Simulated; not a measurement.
# Au2La2Mg4, PBE: a self-consistent calculation at fixed positions

Program: an electronic-structure code (development build), plane waves with its own PAW datasets. The cell is strained, with displaced atoms. It was generated, and needn't be a real material.

## Input

Lengths are in Å, energies in eV and positions fractional. Keys for the starting density, mixing and convergence are left out.

```yaml
crystal:
  lattice:
    - [4.516346, 0.167936, -0.007444]
    - [2.060949, -5.223215, -0.027345]
    - [0.013336, -0.036033, -8.377724]
  atoms:
    - { symbol: Au, position: [0.787647, 0.445299, 0.73789] }
    - { symbol: Au, position: [0.260302, 0.503925, 0.241797] }
    - { symbol: La, position: [0.072323, 0.889538, 0.76843] }
    - { symbol: La, position: [0.979365, 0.090921, 0.251584] }
    - { symbol: Mg, position: [0.378643, 0.345306, 0.93261] }
    - { symbol: Mg, position: [0.606365, 0.754753, 0.461576] }
    - { symbol: Mg, position: [0.651322, 0.715049, 0.051712] }
    - { symbol: Mg, position: [0.430487, 0.294745, 0.58164] }
kpoints:
  mp_grid: { grid: [4, 4, 2], shift: [0.5, 0.5, 0.0] }
magnetization:
  spin_polarized: false
scf:
  occupations: { method: fermi_dirac }
  lower_state_search: "off"
hamiltonian:
  pseudopotentials: { kind: paw }
  xc: pbe
basis:
  ecutwfc: 420
```

## Result

- Free energy: -46497.3549 eV per cell, -5812.1694 eV per atom (its zero depends on the PAW datasets)
- Energy extrapolated to zero smearing: -46497.2640 eV per cell
- Valence electrons: 100
- k-points at the start of the run: 16
- Spin: not polarised

Electrons near each atom are the smooth valence density's integral over a sphere (radii in Å: Au 1.40, La 1.40, Mg 1.40). The spheres may overlap, only waves up to 11 Å⁻¹ are summed, and the values aren't ionic charges.

| Atom | Electrons |
|---|---|
| Au 1 | 17.98 |
| Au 2 | 17.86 |
| La 3 | 8.23 |
| La 4 | 8.19 |
| Mg 5 | 9.04 |
| Mg 6 | 8.91 |
| Mg 7 | 8.93 |
| Mg 8 | 9.09 |

Long-wave Fourier components of the smooth valence density, as its integral over the cell times exp(-iG·r), in electrons:

| h k l | d, Å | Re | Im |
|---|---|---|---|
| 0 0 1 | 8.377 | 0.72 | 3.15 |
| 0 1 0 | 5.296 | -28.0 | -2.66 |
| 0 1 1 | 4.495 | 5.58 | -0.85 |
| 0 1 -1 | 4.459 | -12.3 | 3.40 |
| 1 0 0 | 4.263 | -10.0 | 0.25 |
| 0 0 2 | 4.189 | -18.3 | -4.21 |
| 1 1 0 | 4.040 | 0.96 | 2.66 |
| 1 0 -1 | 3.799 | 20.1 | -3.48 |
| 1 0 1 | 3.799 | -14.4 | -2.05 |
| 1 1 1 | 3.649 | 13.7 | 4.86 |
| 1 1 -1 | 3.630 | -13.0 | 0.15 |
| 0 1 2 | 3.300 | 10.3 | 11.8 |
| 0 1 -2 | 3.271 | 13.9 | 4.39 |
| 1 0 -2 | 2.988 | -27.6 | 3.10 |

This state isn't known to be the ground state.
